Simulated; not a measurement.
# Ho2Cd2Al, a composed functional: a self-consistent calculation at fixed positions

Program: an electronic-structure code (development build), plane waves with its own PAW datasets. The cell is a known structure type with other elements put in, at an estimated volume. It was generated, and needn't be a real material.

## Input

Lengths are in Å, energies in eV and positions fractional. Keys for the starting density, mixing and convergence are left out.

```yaml
crystal:
  lattice:
    - [0.0, 0.0, 4.267466]
    - [4.488252, -3.019544, 2.133733]
    - [4.488252, 3.019544, -2.133733]
  atoms:
    - { symbol: Ho, position: [0.5, 0.71113, 0.71113] }
    - { symbol: Ho, position: [0.5, 0.28887, 0.28887] }
    - { symbol: Cd, position: [0.7893, 0.7107, 0.2893] }
    - { symbol: Cd, position: [0.2107, 0.2893, 0.7107] }
    - { symbol: Al, position: [0.0, 0.0, 0.0] }
kpoints:
  mp_grid: { grid: [5, 4, 4], shift: [0.5, 0.0, 0.0] }
magnetization:
  spin_polarized: false
scf:
  occupations: { method: fermi_dirac, width: 0.0131 }
  lower_state_search: standard
hamiltonian:
  pseudopotentials: { kind: paw }
  xc: { exchange: r2scan, correlation: pbesol }
basis:
  ecutwfc: 500
```

## Result

- Free energy: -39775.0386 eV per cell, -7955.0077 eV per atom (its zero depends on the PAW datasets)
- Energy extrapolated to zero smearing: -39775.0226 eV per cell
- Valence electrons: 85
- k-points at the start of the run: 27
- Spin: not polarised

Electrons near each atom are the smooth valence density's integral over a sphere (radii in Å: Ho 1.40, Cd 1.40, Al 1.40). The spheres may overlap, only waves up to 11 Å⁻¹ are summed, and the values aren't ionic charges.

| Atom | Electrons |
|---|---|
| Ho 1 | 18.89 |
| Ho 2 | 18.89 |
| Cd 3 | 19.07 |
| Cd 4 | 19.07 |
| Al 5 | 2.04 |

Long-wave Fourier components of the smooth valence density, as its integral over the cell times exp(-iG·r), in electrons:

| h k l | d, Å | Re | Im |
|---|---|---|---|
| 0 0 1 | 5.011 | -15.0 | 0.00 |
| 0 1 0 | 5.011 | -15.0 | 0.00 |
| 0 1 1 | 4.488 | 4.93 | 0.00 |
| 1 0 -1 | 3.854 | -22.4 | 0.00 |
| 1 1 0 | 3.854 | -22.4 | 0.00 |
| 1 0 0 | 3.485 | -21.4 | 0.00 |
| 1 1 -1 | 3.485 | -21.4 | 0.00 |
| 0 1 -1 | 3.019 | 3.93 | 0.00 |
| 1 0 -2 | 2.753 | 29.0 | 0.00 |
| 1 1 1 | 2.753 | 29.0 | 0.00 |
| 1 -1 -1 | 2.753 | 29.0 | 0.00 |
| 1 2 0 | 2.753 | 29.0 | 0.00 |
| 0 1 2 | 2.681 | 10.9 | 0.00 |
| 0 2 1 | 2.681 | 10.9 | 0.00 |

This state isn't known to be the ground state.
